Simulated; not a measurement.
# Si2Al2Sr3, PBE: a self-consistent calculation at fixed positions

Program: an electronic-structure code (development build), plane waves with its own PAW datasets. The cell is strained, with displaced atoms. It was generated, and needn't be a real material.

## Input

Lengths are in Å, energies in eV and positions fractional. Keys for the starting density, mixing and convergence are left out.

```yaml
crystal:
  lattice:
    - [0.016089, 0.032272, 4.84697]
    - [4.186883, -0.012554, 0.013571]
    - [2.056108, 9.360246, -2.353188]
  atoms:
    - { symbol: Si, position: [0.330109, 0.586896, 0.736511] }
    - { symbol: Si, position: [0.682563, 0.362988, 0.264978] }
    - { symbol: Al, position: [0.44882, 0.114895, 0.838867] }
    - { symbol: Al, position: [0.552816, 0.912091, 0.126843] }
    - { symbol: Sr, position: [0.990029, 0.468414, 0.016565] }
    - { symbol: Sr, position: [0.14491, 0.830534, 0.36482] }
    - { symbol: Sr, position: [0.763959, 0.187432, 0.607504] }
kpoints:
  mp_grid: { grid: [4, 5, 2], shift: [0.0, 0.5, 0.5] }
magnetization:
  spin_polarized: false
scf:
  occupations: { method: fermi_dirac }
  lower_state_search: "off"
hamiltonian:
  pseudopotentials: { kind: paw }
  xc: pbe
basis:
  ecutwfc: 420
```

## Result

- Free energy: -12980.4503 eV per cell, -1854.3500 eV per atom (its zero depends on the PAW datasets)
- Energy extrapolated to zero smearing: -12980.4013 eV per cell
- Valence electrons: 44
- k-points at the start of the run: 20
- Spin: not polarised

Electrons near each atom are the smooth valence density's integral over a sphere (radii in Å: Si 1.40, Al 1.40, Sr 1.40). The spheres may overlap, only waves up to 11 Å⁻¹ are summed, and the values aren't ionic charges.

| Atom | Electrons |
|---|---|
| Si 1 | 3.43 |
| Si 2 | 3.33 |
| Al 3 | 2.39 |
| Al 4 | 2.16 |
| Sr 5 | 8.06 |
| Sr 6 | 8.08 |
| Sr 7 | 8.05 |

Long-wave Fourier components of the smooth valence density, as its integral over the cell times exp(-iG·r), in electrons:

| h k l | d, Å | Re | Im |
|---|---|---|---|
| 0 0 1 | 9.382 | -1.42 | -1.75 |
| 1 0 0 | 4.708 | 6.53 | 1.97 |
| 0 0 2 | 4.691 | 1.64 | -1.43 |
| 1 0 -1 | 4.677 | 4.99 | 2.68 |
| 0 1 0 | 4.092 | -1.91 | -2.26 |
| 0 1 1 | 4.081 | -2.24 | -0.83 |
| 1 0 1 | 3.856 | -1.19 | -4.47 |
| 1 0 -2 | 3.806 | -2.82 | 0.33 |
| 0 1 -1 | 3.489 | -12.8 | 0.27 |
| 0 1 2 | 3.469 | -11.2 | -0.54 |
| 1 1 0 | 3.179 | 6.03 | 1.42 |
| 1 -1 -1 | 3.158 | 5.85 | 2.08 |
| 0 0 3 | 3.127 | 10.6 | -0.24 |
| 1 1 1 | 3.014 | -13.5 | -3.08 |

This state isn't known to be the ground state.
